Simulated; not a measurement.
# Sn2Y2Au2, PBE: a self-consistent calculation at fixed positions

Program: an electronic-structure code (development build), plane waves with its own PAW datasets. The cell is strained, with displaced atoms. It was generated, and needn't be a real material.

## Input

Lengths are in Å, energies in eV and positions fractional. Keys for the starting density, mixing and convergence are left out.

```yaml
crystal:
  lattice:
    - [2.306437, 3.994975, 0.080917]
    - [-2.31025, 3.997176, -0.006917]
    - [0.139698, 0.067951, 7.464652]
  atoms:
    - { symbol: Sn, position: [0.633975, 0.67679, 0.446537] }
    - { symbol: Sn, position: [0.30491, 0.306394, 0.937073] }
    - { symbol: "Y", position: [0.013194, 0.997914, 0.242098] }
    - { symbol: "Y", position: [0.011786, 0.003725, 0.740182] }
    - { symbol: Au, position: [0.621942, 0.655435, 0.060597] }
    - { symbol: Au, position: [0.279812, 0.341248, 0.543527] }
kpoints:
  mp_grid: { grid: [5, 5, 3], shift: [0.5, 0.5, 0.0] }
magnetization:
  spin_polarized: false
scf:
  occupations: { method: fermi_dirac }
  lower_state_search: "off"
hamiltonian:
  pseudopotentials: { kind: paw }
  xc: pbe
basis:
  ecutwfc: 420
```

## Result

- Free energy: -46048.7380 eV per cell, -7674.7897 eV per atom (its zero depends on the PAW datasets)
- Energy extrapolated to zero smearing: -46048.7238 eV per cell
- Valence electrons: 88
- k-points at the start of the run: 38
- Spin: not polarised

Electrons near each atom are the smooth valence density's integral over a sphere (radii in Å: Sn 1.40, Y 1.40, Au 1.40). The spheres may overlap, only waves up to 11 Å⁻¹ are summed, and the values aren't ionic charges.

| Atom | Electrons |
|---|---|
| Sn 1 | 12.46 |
| Sn 2 | 12.44 |
| Y 3 | 8.92 |
| Y 4 | 8.93 |
| Au 5 | 17.98 |
| Au 6 | 18.00 |

Long-wave Fourier components of the smooth valence density, as the integral over the cell of the density times exp(-iG·r), in electrons:

| h k l | d, Å | Re | Im |
|---|---|---|---|
| 0 0 1 | 7.460 | -0.97 | -1.08 |
| 0 1 0 | 3.998 | -9.96 | -0.67 |
| 1 1 0 | 3.996 | -10.5 | -8.30 |
| 1 0 0 | 3.993 | -9.35 | -7.24 |
| 0 0 2 | 3.730 | 23.1 | -5.26 |
| 1 0 1 | 3.584 | 9.01 | 10.4 |
| 0 1 -1 | 3.559 | -12.7 | 4.18 |
| 1 1 1 | 3.549 | -8.56 | -10.8 |
| 1 1 -1 | 3.495 | 16.0 | -3.88 |
| 0 1 1 | 3.490 | 14.2 | 6.00 |
| 1 0 -1 | 3.461 | -16.0 | 2.74 |
| 1 0 2 | 2.785 | -21.5 | -3.14 |
| 0 1 -2 | 2.760 | -25.5 | -3.10 |
| 1 1 2 | 2.752 | -26.1 | -4.23 |

This state isn't known to be the ground state.
